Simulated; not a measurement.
# W4Ag2, PBE: a self-consistent calculation at fixed positions

Program: an electronic-structure code (development build), plane waves with its own PAW datasets. The cell is a known structure type with other elements put in, at an estimated volume. It was generated, and needn't be a real material.

## Input

Lengths are in Å, energies in eV and positions fractional. Keys for the starting density, mixing and convergence are left out.

```yaml
crystal:
  lattice:
    - [0.0, 3.741304, 3.741304]
    - [3.741304, 0.0, 3.741304]
    - [3.741304, 3.741304, 0.0]
  atoms:
    - { symbol: W, position: [0.625, 0.625, 0.625] }
    - { symbol: W, position: [0.125, 0.625, 0.625] }
    - { symbol: W, position: [0.625, 0.625, 0.125] }
    - { symbol: W, position: [0.625, 0.125, 0.625] }
    - { symbol: Ag, position: [0.0, 0.0, 0.0] }
    - { symbol: Ag, position: [0.25, 0.25, 0.25] }
kpoints:
  mp_grid: { grid: [4, 4, 4], shift: [0.0, 0.0, 0.0] }
magnetization:
  spin_polarized: false
scf:
  occupations: { method: gaussian, width: 0.0124 }
  lower_state_search: "off"
hamiltonian:
  pseudopotentials: { kind: paw }
  xc: pbe
basis:
  ecutwfc: 420
```

## Result

- Free energy: -56715.6896 eV per cell, -9452.6149 eV per atom (its zero depends on the PAW datasets)
- Energy extrapolated to zero smearing: -56715.6893 eV per cell
- Valence electrons: 94
- k-points at the start of the run: 8
- Spin: not polarised

Electrons near each atom are the smooth valence density's integral over a sphere (radii in Å: W 1.40, Ag 1.40). The spheres may overlap, only waves up to 11 Å⁻¹ are summed, and the values aren't ionic charges.

| Atom | Electrons |
|---|---|
| W 1 | 12.70 |
| W 2 | 12.70 |
| W 3 | 12.70 |
| W 4 | 12.70 |
| Ag 5 | 18.05 |
| Ag 6 | 18.05 |

Long-wave Fourier components of the smooth valence density, as its integral over the cell times exp(-iG·r), in electrons:

| h k l | d, Å | Re | Im |
|---|---|---|---|
| 0 0 1 | 4.320 | 1.15 | -1.15 |
| 0 1 0 | 4.320 | 1.15 | -1.15 |
| 1 0 0 | 4.320 | 1.15 | -1.15 |
| 1 1 1 | 4.320 | 1.15 | 1.15 |
| 0 1 -1 | 2.646 | 23.0 | 0.00 |
| 1 0 -1 | 2.646 | 23.0 | 0.00 |
| 1 1 2 | 2.646 | 23.0 | 0.00 |
| 1 2 1 | 2.646 | 23.0 | 0.00 |
| 1 -1 0 | 2.646 | 23.0 | 0.00 |
| 2 1 1 | 2.646 | 23.0 | 0.00 |
| 1 1 -1 | 2.256 | 16.5 | -16.5 |
| 1 2 0 | 2.256 | 16.5 | 16.5 |
| 2 1 0 | 2.256 | 16.5 | 16.5 |
| 2 2 1 | 2.256 | 16.5 | -16.5 |

This state isn't known to be the ground state.
